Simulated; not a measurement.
# Pr2Pt10, PBE: a self-consistent calculation at fixed positions

Program: an electronic-structure code (development build), plane waves with its own PAW datasets. The cell matches entry 1537893 of the Crystallography Open Database, at 0.997 times its volume per atom.

## Input

Lengths are in Å, energies in eV and positions fractional. Keys for the starting density, mixing and convergence are left out.

```yaml
crystal:
  lattice:
    - [5.34310871, 0.0, 0.0]
    - [-5.34310871, 9.25452805, 0.0]
    - [0.0, 0.0, 4.38098947]
  atoms:
    - { symbol: Pr, position: [0.0, 0.0, 0.0], spin: 2.0 }
    - { symbol: Pr, position: [0.0, 0.5, 0.0], spin: 2.0 }
    - { symbol: Pt, position: [0.5, 0.0, 0.5] }
    - { symbol: Pt, position: [0.5, 0.5, 0.5] }
    - { symbol: Pt, position: [0.5, 0.25, 0.5] }
    - { symbol: Pt, position: [0.5, 0.75, 0.5] }
    - { symbol: Pt, position: [0.0, 0.25, 0.5] }
    - { symbol: Pt, position: [0.0, 0.75, 0.5] }
    - { symbol: Pt, position: [0.3333, 0.33335, 0.0] }
    - { symbol: Pt, position: [0.3333, 0.83335, 0.0] }
    - { symbol: Pt, position: [0.6666, 0.16665, 0.0] }
    - { symbol: Pt, position: [0.6666, 0.66665, 0.0] }
kpoints:
  mp_grid: { grid: [4, 2, 4], shift: [0.0, 0.0, 0.0] }
magnetization:
  spin_polarized: true
scf:
  occupations: { method: fermi_dirac }
hamiltonian:
  pseudopotentials: { kind: paw }
  xc: pbe
basis:
  ecutwfc: 420
```

## Result

- Free energy: -139107.6839 eV per cell, -11592.3070 eV per atom (its zero depends on the PAW datasets)
- Energy extrapolated to zero smearing: -139107.3815 eV per cell
- Valence electrons: 206
- k-points at the start of the run: 20 (the crystal's symmetry wasn't imposed)
- Spin: collinear

Electrons near each atom are the smooth valence density's integral over a sphere (radii in Å: Pr 1.40, Pt 1.40). The spheres may overlap, only waves up to 11 Å⁻¹ are summed, and the values aren't ionic charges. The spin moments are the program's own, from other spheres that don't overlap.

| Atom | Electrons | Spin moment, μB |
|---|---|---|
| Pr 1 | 10.38 | 1.99 |
| Pr 2 | 10.38 | 1.99 |
| Pt 3 | 17.18 | -0.02 |
| Pt 4 | 17.18 | -0.02 |
| Pt 5 | 17.18 | -0.02 |
| Pt 6 | 17.18 | -0.02 |
| Pt 7 | 17.18 | -0.02 |
| Pt 8 | 17.18 | -0.02 |
| Pt 9 | 17.16 | -0.04 |
| Pt 10 | 17.16 | -0.04 |
| Pt 11 | 17.16 | -0.04 |
| Pt 12 | 17.16 | -0.04 |

Long-wave Fourier components of the smooth valence density, as its integral over the cell times exp(-iG·r), in electrons:

| h k l | d, Å | Re | Im |
|---|---|---|---|
| 1 0 0 | 4.627 | -40.0 | -0.01 |
| 1 -2 0 | 4.627 | -40.0 | -0.01 |
| 0 2 0 | 4.627 | -40.0 | 0.00 |
| 0 0 1 | 4.381 | -11.0 | 0.00 |
| 1 0 1 | 3.181 | 12.0 | -0.01 |
| 1 0 -1 | 3.181 | 12.0 | -0.01 |
| 1 -2 1 | 3.181 | 12.0 | -0.01 |
| 1 -2 -1 | 3.181 | 12.0 | -0.01 |
| 0 2 1 | 3.181 | 12.1 | 0.00 |
| 0 2 -1 | 3.181 | 12.1 | 0.00 |
| 2 -2 0 | 2.672 | 28.1 | 0.02 |
| 1 2 0 | 2.672 | 28.1 | 0.01 |
| 1 -4 0 | 2.672 | 28.1 | 0.01 |
| 2 0 0 | 2.314 | 38.9 | -0.01 |

This state isn't known to be the ground state. An open f shell has many self-consistent states, and a run often ends in a higher one.
